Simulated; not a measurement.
# Zn2C2O6, r2SCAN: a self-consistent calculation at fixed positions

Program: an electronic-structure code (development build), plane waves with its own PAW datasets. The cell is strained, with displaced atoms. It was generated, and needn't be a real material. It carries a charge of +1 e.

## Input

Lengths are in Å, energies in eV and positions fractional. Keys for the starting density, mixing and convergence are left out.

```yaml
crystal:
  lattice:
    - [4.500431, 0.089191, 0.060042]
    - [-2.172973, 4.057615, 0.126043]
    - [-2.159838, 1.516784, 4.904951]
  atoms:
    - { symbol: Zn, position: [0.997701, 0.994625, 0.002269] }
    - { symbol: Zn, position: [0.495237, 0.506146, 0.495298] }
    - { symbol: C, position: [0.238388, 0.746798, 0.746723] }
    - { symbol: C, position: [0.739369, 0.249324, 0.250578] }
    - { symbol: O, position: [0.531683, 0.755174, 0.757594] }
    - { symbol: O, position: [0.256376, 0.02603, 0.748247] }
    - { symbol: O, position: [0.961845, 0.474153, 0.746175] }
    - { symbol: O, position: [0.487885, 0.248978, 0.246452] }
    - { symbol: O, position: [0.736188, 0.964753, 0.246417] }
    - { symbol: O, position: [0.028396, 0.528384, 0.261436] }
kpoints:
  mp_grid: { grid: [5, 5, 4], shift: [0.5, 0.0, 0.5] }
magnetization:
  spin_polarized: false
scf:
  occupations: { method: methfessel_paxton, width: 0.0222 }
  lower_state_search: "off"
hamiltonian:
  pseudopotentials: { kind: paw }
  xc: r2scan
total_charge: 1
basis:
  ecutwfc: 500
```

## Result

- Free energy: -10571.3463 eV per cell, -1057.1346 eV per atom (its zero depends on the PAW datasets)
- Energy extrapolated to zero smearing: -10571.3463 eV per cell
- Valence electrons: 67
- k-points at the start of the run: 50
- Spin: not polarised

Electrons near each atom are the smooth valence density's integral over a sphere (radii in Å: Zn 1.40, C 1.06, O 0.95). The spheres may overlap, only waves up to 11 Å⁻¹ are summed, and the values aren't ionic charges.

| Atom | Electrons |
|---|---|
| Zn 1 | 11.40 |
| Zn 2 | 11.44 |
| C 3 | 5.97 |
| C 4 | 6.34 |
| O 5 | 5.94 |
| O 6 | 6.01 |
| O 7 | 5.93 |
| O 8 | 6.22 |
| O 9 | 5.94 |
| O 10 | 5.88 |

Long-wave Fourier components of the smooth valence density, as the integral over the cell of the density times exp(-iG·r), in electrons:

| h k l | d, Å | Re | Im |
|---|---|---|---|
| 0 0 1 | 4.871 | -0.15 | -0.45 |
| 1 0 0 | 3.921 | -0.71 | 0.79 |
| 0 1 0 | 3.863 | 0.09 | 1.06 |
| 1 -1 -1 | 3.765 | 0.21 | -0.55 |
| 0 1 1 | 3.692 | 7.79 | 0.27 |
| 1 0 -1 | 3.427 | 6.26 | -0.04 |
| 1 -1 0 | 3.405 | 6.09 | -0.23 |
| 1 0 1 | 2.782 | 24.4 | 1.22 |
| 1 -1 -2 | 2.681 | 25.7 | 1.09 |
| 0 1 -1 | 2.626 | 24.5 | -0.18 |
| 0 1 2 | 2.470 | -0.70 | -0.91 |
| 0 0 2 | 2.436 | -10.8 | 0.47 |
| 1 1 0 | 2.371 | 7.56 | 0.40 |
| 1 -1 1 | 2.317 | 0.63 | -0.42 |

This state isn't known to be the ground state.
